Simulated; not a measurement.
# KNF3, a composed functional: a self-consistent calculation at fixed positions

Program: an electronic-structure code (development build), plane waves with its own PAW datasets. The cell is a known structure type with other elements put in, at an estimated volume. It was generated, and needn't be a real material.

## Input

Lengths are in Å, energies in eV and positions fractional. Keys for the starting density, mixing and convergence are left out.

```yaml
crystal:
  lattice:
    - [2.931327, 1.692408, 3.212605]
    - [-2.931327, 1.692408, 3.212605]
    - [0.0, -3.384804, 3.212605]
  atoms:
    - { symbol: K, position: [0.5, 0.5, 0.5] }
    - { symbol: "N", position: [0.0617, 0.0616, 0.0617] }
    - { symbol: F, position: [0.9313, 0.9314, 0.3256] }
    - { symbol: F, position: [0.3256, 0.9313, 0.9314] }
    - { symbol: F, position: [0.9314, 0.3256, 0.9313] }
kpoints:
  mp_grid: { grid: [2, 2, 2], shift: [0, 0, 0] }
magnetization:
  spin_polarized: false
scf:
  occupations: { method: fermi_dirac }
hamiltonian:
  pseudopotentials: { kind: paw }
  xc:
    exchange: pbe
    correlation: pbe
    exx: { coeff: 0.157, omega: 0.12 }
basis:
  ecutwfc: 420
```

## Result

The hybrid ran on the mesh above. Its free energy and density were then corrected to a 4×4×4 mesh, by adding the change that a PBE run showed between the two meshes.

- Free energy: -4337.4319 eV per cell, -867.4864 eV per atom (its zero depends on the PAW datasets)
- Valence electrons: 35
- k-points at the start of the run: 8
- Spin: not polarised

Electrons near each atom are the smooth valence density's integral over a sphere (radii in Å: K 1.40, N 1.02, F 0.96). The spheres may overlap, only waves up to 11 Å⁻¹ are summed, and the values aren't ionic charges.

| Atom | Electrons |
|---|---|
| K 1 | 7.78 |
| N 2 | 6.21 |
| F 3 | 6.89 |
| F 4 | 6.89 |
| F 5 | 6.89 |

Long-wave Fourier components of the smooth valence density, as its integral over the cell times exp(-iG·r), in electrons:

| h k l | d, Å | Re | Im |
|---|---|---|---|
| 0 1 0 | 4.492 | 5.65 | -1.79 |
| 1 0 0 | 4.492 | 5.65 | -1.79 |
| 0 0 1 | 4.492 | 5.65 | -1.79 |
| 1 1 0 | 3.495 | 11.4 | -9.53 |
| 0 1 1 | 3.495 | 11.4 | -9.53 |
| 1 0 1 | 3.495 | 11.3 | -9.53 |
| 1 1 1 | 3.213 | 2.14 | -18.2 |
| 0 1 -1 | 2.931 | 4.99 | 0.01 |
| 1 0 -1 | 2.931 | 4.99 | -0.01 |
| 1 -1 0 | 2.931 | 4.99 | 0.00 |
| 1 1 -1 | 2.455 | -10.7 | -8.43 |
| 1 -1 1 | 2.455 | -10.7 | -8.43 |
| 1 -1 -1 | 2.455 | -10.7 | 8.43 |
| 0 2 0 | 2.246 | 8.45 | 8.73 |

This state isn't known to be the ground state.
